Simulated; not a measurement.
# SbP, PBE with spin-orbit coupling: a self-consistent calculation at fixed positions

Program: an electronic-structure code (development build), plane waves with its own PAW datasets. The cell is a known structure type with other elements put in, then strained and with its atoms displaced. It was generated, and needn't be a real material.

## Input

Lengths are in Å, energies in eV and positions fractional. Keys for the starting density, mixing and convergence are left out.

```yaml
crystal:
  lattice:
    - [-0.113739, 3.032734, 3.144994]
    - [2.950735, 0.035941, 2.995313]
    - [2.970888, 2.903206, 0.015788]
  atoms:
    - { symbol: Sb, position: [0.996945, 0.029541, 0.976037] }
    - { symbol: P, position: [0.281881, 0.254666, 0.251314] }
kpoints:
  mp_grid: { grid: [5, 5, 5], shift: [0.0, 0.0, 0.5] }
magnetization:
  noncollinear: true
  spin_orbit: true
scf:
  occupations: { method: fermi_dirac }
hamiltonian:
  pseudopotentials: { kind: paw_fr }
  xc: pbe
basis:
  ecutwfc: 420
```

## Result

- Free energy: -7241.5296 eV per cell, -3620.7648 eV per atom (its zero depends on the PAW datasets)
- Energy extrapolated to zero smearing: -7241.5076 eV per cell
- Valence electrons: 20
- k-points at the start of the run: 63
- Spin: spinor wavefunctions, with every site's spin moment under 0.01 μB

Electrons near each atom are the smooth valence density's integral over a sphere (radii in Å: Sb 1.40, P 1.39). The spheres may overlap, only waves up to 11 Å⁻¹ are summed, and the values aren't ionic charges.

| Atom | Electrons |
|---|---|
| Sb 1 | 13.12 |
| P 2 | 4.49 |

Long-wave Fourier components of the smooth valence density, as its integral over the cell times exp(-iG·r), in electrons:

| h k l | d, Å | Re | Im |
|---|---|---|---|
| 1 0 0 | 3.625 | 9.64 | -2.24 |
| 1 1 1 | 3.449 | 10.3 | 2.07 |
| 0 0 1 | 3.421 | 9.61 | -0.82 |
| 0 1 0 | 3.396 | 9.46 | -4.04 |
| 1 1 0 | 3.057 | 7.08 | -1.08 |
| 0 1 1 | 3.014 | 7.11 | -0.24 |
| 1 0 1 | 2.946 | 6.94 | 1.83 |
| 1 0 -1 | 2.194 | 7.09 | -0.95 |
| 2 1 1 | 2.181 | 7.03 | -0.21 |
| 1 -1 0 | 2.139 | 6.73 | 1.22 |
| 1 2 1 | 2.102 | 6.57 | -1.38 |
| 1 1 2 | 2.076 | 6.49 | 0.72 |
| 0 1 -1 | 2.066 | 6.17 | -2.02 |
| 2 1 0 | 1.891 | 5.47 | -0.66 |

This state isn't known to be the ground state.
